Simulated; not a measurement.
# Bi6Se9, r2SCAN: a self-consistent calculation at fixed positions

Program: an electronic-structure code (development build), plane waves with its own PAW datasets. The cell is a slab in vacuum. It was generated, and needn't be a real material.

## Input

Lengths are in Å, energies in eV and positions fractional. Keys for the starting density, mixing and convergence are left out.

```yaml
crystal:
  lattice:
    - [10.03483, 0.0, 0.0]
    - [-2.186751, 11.166021, 0.0]
    - [0.0, 0.0, 14.639726]
  atoms:
    - { symbol: Bi, position: [0.188205, 0.655695, 0.075072] }
    - { symbol: Bi, position: [0.213265, 0.005756, 0.161334] }
    - { symbol: Bi, position: [0.204543, 0.364483, 0.253704] }
    - { symbol: Bi, position: [0.814056, 0.785418, 0.047043] }
    - { symbol: Bi, position: [0.807436, 0.153217, 0.149852] }
    - { symbol: Bi, position: [0.801519, 0.512221, 0.239726] }
    - { symbol: Se, position: [0.016543, 0.056428, 0.013835] }
    - { symbol: Se, position: [0.000743, 0.385862, 0.10464] }
    - { symbol: Se, position: [0.005988, 0.747913, 0.201317] }
    - { symbol: Se, position: [0.644755, 0.518358, 0.074857] }
    - { symbol: Se, position: [0.653935, 0.906059, 0.195415] }
    - { symbol: Se, position: [0.63621, 0.232424, 0.264952] }
    - { symbol: Se, position: [0.348899, 0.891263, 0.040121] }
    - { symbol: Se, position: [0.369046, 0.261997, 0.132163] }
    - { symbol: Se, position: [0.387704, 0.606817, 0.225958] }
kpoints:
  mp_grid: { grid: [2, 2, 1], shift: [0.5, 0.0, 0.0] }
magnetization:
  spin_polarized: false
scf:
  occupations: { method: fermi_dirac }
  lower_state_search: "off"
hamiltonian:
  pseudopotentials: { kind: paw }
  xc: r2scan
basis:
  ecutwfc: 500
```

## Result

- Free energy: -123765.9257 eV per cell, -8251.0617 eV per atom (its zero depends on the PAW datasets)
- Energy extrapolated to zero smearing: -123765.8898 eV per cell
- Valence electrons: 234
- k-points at the start of the run: 2
- Spin: not polarised

Electrons near each atom are the smooth valence density's integral over a sphere (radii in Å: Bi 1.40, Se 1.40). The spheres may overlap, only waves up to 11 Å⁻¹ are summed, and the values aren't ionic charges.

| Atom | Electrons |
|---|---|
| Bi 1 | 12.54 |
| Bi 2 | 12.59 |
| Bi 3 | 12.58 |
| Bi 4 | 12.50 |
| Bi 5 | 12.61 |
| Bi 6 | 12.52 |
| Se 7 | 14.74 |
| Se 8 | 14.77 |
| Se 9 | 14.82 |
| Se 10 | 14.73 |
| Se 11 | 14.69 |
| Se 12 | 14.79 |
| Se 13 | 14.85 |
| Se 14 | 14.74 |
| Se 15 | 14.69 |

Long-wave Fourier components of the smooth valence density, as its integral over the cell times exp(-iG·r), in electrons:

| h k l | d, Å | Re | Im |
|---|---|---|---|
| 0 0 1 | 14.640 | 122 | -158 |
| 0 1 0 | 11.166 | -5.18 | 2.60 |
| 1 0 0 | 9.848 | 13.5 | -0.29 |
| 0 1 1 | 8.878 | 4.47 | 29.9 |
| 0 1 -1 | 8.878 | 19.1 | -2.46 |
| 1 -1 0 | 8.210 | 0.55 | -7.34 |
| 1 0 1 | 8.171 | 22.2 | -6.35 |
| 1 0 -1 | 8.171 | 14.5 | -6.90 |
| 0 0 2 | 7.320 | -30.9 | -114 |
| 1 -1 1 | 7.161 | 4.99 | 1.55 |
| 1 -1 -1 | 7.161 | 11.5 | -13.4 |
| 1 1 0 | 6.769 | 7.30 | 1.05 |
| 1 1 1 | 6.144 | 21.9 | -14.7 |
| 1 1 -1 | 6.144 | -8.28 | -17.7 |

This state isn't known to be the ground state.
